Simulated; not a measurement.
# Pb2W2O8, LDA with spin-orbit coupling: a self-consistent calculation at fixed positions

Program: an electronic-structure code (development build), plane waves with its own PAW datasets. The cell matches entry 9009814 of the Crystallography Open Database, at 1.048 times its volume per atom.

## Input

Lengths are in Å, energies in eV and positions fractional. Keys for the starting density, mixing and convergence are left out.

```yaml
crystal:
  lattice:
    - [0.0, 5.54477, 0.0]
    - [5.54477, 0.0, 0.0]
    - [2.772385, 2.772385, -6.094728]
  atoms:
    - { symbol: Pb, position: [0.875, 0.625, 0.75] }
    - { symbol: Pb, position: [0.125, 0.375, 0.25] }
    - { symbol: W, position: [0.375, 0.125, 0.75] }
    - { symbol: W, position: [0.625, 0.875, 0.25] }
    - { symbol: O, position: [0.15343, 0.27435, 0.91348] }
    - { symbol: O, position: [0.77435, 0.93309, 0.41348] }
    - { symbol: O, position: [0.43309, 0.81217, 0.91348] }
    - { symbol: O, position: [0.31217, 0.65343, 0.41348] }
    - { symbol: O, position: [0.84657, 0.72565, 0.08652] }
    - { symbol: O, position: [0.22565, 0.06691, 0.58652] }
    - { symbol: O, position: [0.56691, 0.18783, 0.08652] }
    - { symbol: O, position: [0.68783, 0.34657, 0.58652] }
kpoints:
  mp_grid: { grid: [4, 4, 3], shift: [0.0, 0.0, 0.5] }
magnetization:
  noncollinear: true
  spin_orbit: true
scf:
  occupations: { method: methfessel_paxton, width: 0.0102 }
hamiltonian:
  pseudopotentials: { kind: paw_fr }
  xc: lda
basis:
  ecutwfc: 420
```

## Result

- Free energy: -48029.0438 eV per cell, -4002.4203 eV per atom (its zero depends on the PAW datasets)
- Energy extrapolated to zero smearing: -48029.0438 eV per cell
- Valence electrons: 104
- k-points at the start of the run: 26
- Spin: spinor wavefunctions, with every site's spin moment under 0.01 μB

Electrons near each atom are the smooth valence density's integral over a sphere (radii in Å: Pb 1.40, W 1.40, O 0.95). The spheres may overlap, only waves up to 11 Å⁻¹ are summed, and the values aren't ionic charges.

| Atom | Electrons |
|---|---|
| Pb 1 | 11.73 |
| Pb 2 | 11.73 |
| W 3 | 13.89 |
| W 4 | 13.89 |
| O 5 | 5.69 |
| O 6 | 5.69 |
| O 7 | 5.69 |
| O 8 | 5.69 |
| O 9 | 5.69 |
| O 10 | 5.69 |
| O 11 | 5.69 |
| O 12 | 5.69 |

Long-wave Fourier components of the smooth valence density, as its integral over the cell times exp(-iG·r), in electrons:

| h k l | d, Å | Re | Im |
|---|---|---|---|
| 0 1 0 | 5.047 | 6.05 | 0.00 |
| 0 1 1 | 5.047 | 6.05 | 0.00 |
| 1 0 0 | 5.047 | -6.05 | 0.00 |
| 1 0 1 | 5.047 | 6.05 | 0.00 |
| 1 1 0 | 3.297 | -33.3 | 0.00 |
| 1 1 2 | 3.297 | 33.3 | 0.00 |
| 1 -1 1 | 3.297 | 33.3 | 0.00 |
| 1 -1 -1 | 3.297 | -33.3 | 0.00 |
| 0 1 2 | 3.277 | -6.84 | 0.00 |
| 0 1 -1 | 3.277 | -6.84 | 0.00 |
| 1 0 2 | 3.277 | 6.84 | 0.00 |
| 1 0 -1 | 3.277 | -6.84 | 0.00 |
| 0 0 2 | 3.047 | -12.9 | 0.00 |
| 0 2 1 | 2.772 | 7.29 | 0.00 |

This state isn't known to be the ground state.
